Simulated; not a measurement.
# B4YClBi2, PBE: a self-consistent calculation at fixed positions

Program: an electronic-structure code (development build), plane waves with its own PAW datasets. The cell is a known structure type with other elements put in, then strained and with its atoms displaced. It was generated, and needn't be a real material.

## Input

Lengths are in Å, energies in eV and positions fractional. Keys for the starting density, mixing and convergence are left out.

```yaml
crystal:
  lattice:
    - [3.701629, -0.005514, -0.002608]
    - [-0.005514, 3.698882, -0.00037]
    - [-0.006021, -0.000853, 8.540941]
  atoms:
    - { symbol: B, position: [0.525031, 0.02912, 0.849299] }
    - { symbol: B, position: [0.976408, 0.453732, 0.845661] }
    - { symbol: B, position: [0.477258, 0.034867, 0.163563] }
    - { symbol: B, position: [0.003719, 0.531881, 0.163589] }
    - { symbol: "Y", position: [0.999724, 0.015067, 0.010242] }
    - { symbol: Cl, position: [0.021241, 0.016557, 0.512734] }
    - { symbol: Bi, position: [0.53019, 0.496633, 0.719959] }
    - { symbol: Bi, position: [0.488347, 0.490991, 0.253951] }
kpoints:
  mp_grid: { grid: [5, 5, 2], shift: [0.5, 0.0, 0.5] }
magnetization:
  spin_polarized: false
scf:
  occupations: { method: fermi_dirac }
  lower_state_search: "off"
hamiltonian:
  pseudopotentials: { kind: paw }
  xc: pbe
basis:
  ecutwfc: 420
```

## Result

- Free energy: -30327.1463 eV per cell, -3790.8933 eV per atom (its zero depends on the PAW datasets)
- Energy extrapolated to zero smearing: -30327.0785 eV per cell
- Valence electrons: 60
- k-points at the start of the run: 25
- Spin: not polarised

Electrons near each atom are the smooth valence density's integral over a sphere (radii in Å: B 1.15, Y 1.40, Cl 1.28, Bi 1.40). The spheres may overlap, only waves up to 11 Å⁻¹ are summed, and the values aren't ionic charges.

| Atom | Electrons |
|---|---|
| B 1 | 3.02 |
| B 2 | 3.09 |
| B 3 | 3.42 |
| B 4 | 3.32 |
| Y 5 | 9.95 |
| Cl 6 | 6.22 |
| Bi 7 | 13.36 |
| Bi 8 | 13.77 |

Long-wave Fourier components of the smooth valence density, as its integral over the cell times exp(-iG·r), in electrons:

| h k l | d, Å | Re | Im |
|---|---|---|---|
| 0 0 1 | 8.541 | 6.49 | -0.57 |
| 0 0 2 | 4.271 | -11.1 | -4.92 |
| 1 0 0 | 3.702 | -7.61 | 0.75 |
| 0 1 0 | 3.699 | -7.75 | -2.70 |
| 1 0 -1 | 3.398 | 6.82 | 0.19 |
| 1 0 1 | 3.395 | 1.05 | 0.65 |
| 0 1 -1 | 3.394 | 3.71 | -0.68 |
| 0 1 1 | 3.394 | 4.24 | -0.51 |
| 0 0 3 | 2.847 | 1.24 | 1.43 |
| 1 0 -2 | 2.799 | 22.0 | -2.29 |
| 0 1 -2 | 2.796 | 21.7 | -1.29 |
| 0 1 2 | 2.796 | 22.4 | 1.17 |
| 1 0 2 | 2.795 | 21.7 | -0.08 |
| 1 -1 0 | 2.620 | 16.2 | -1.44 |

This state isn't known to be the ground state.
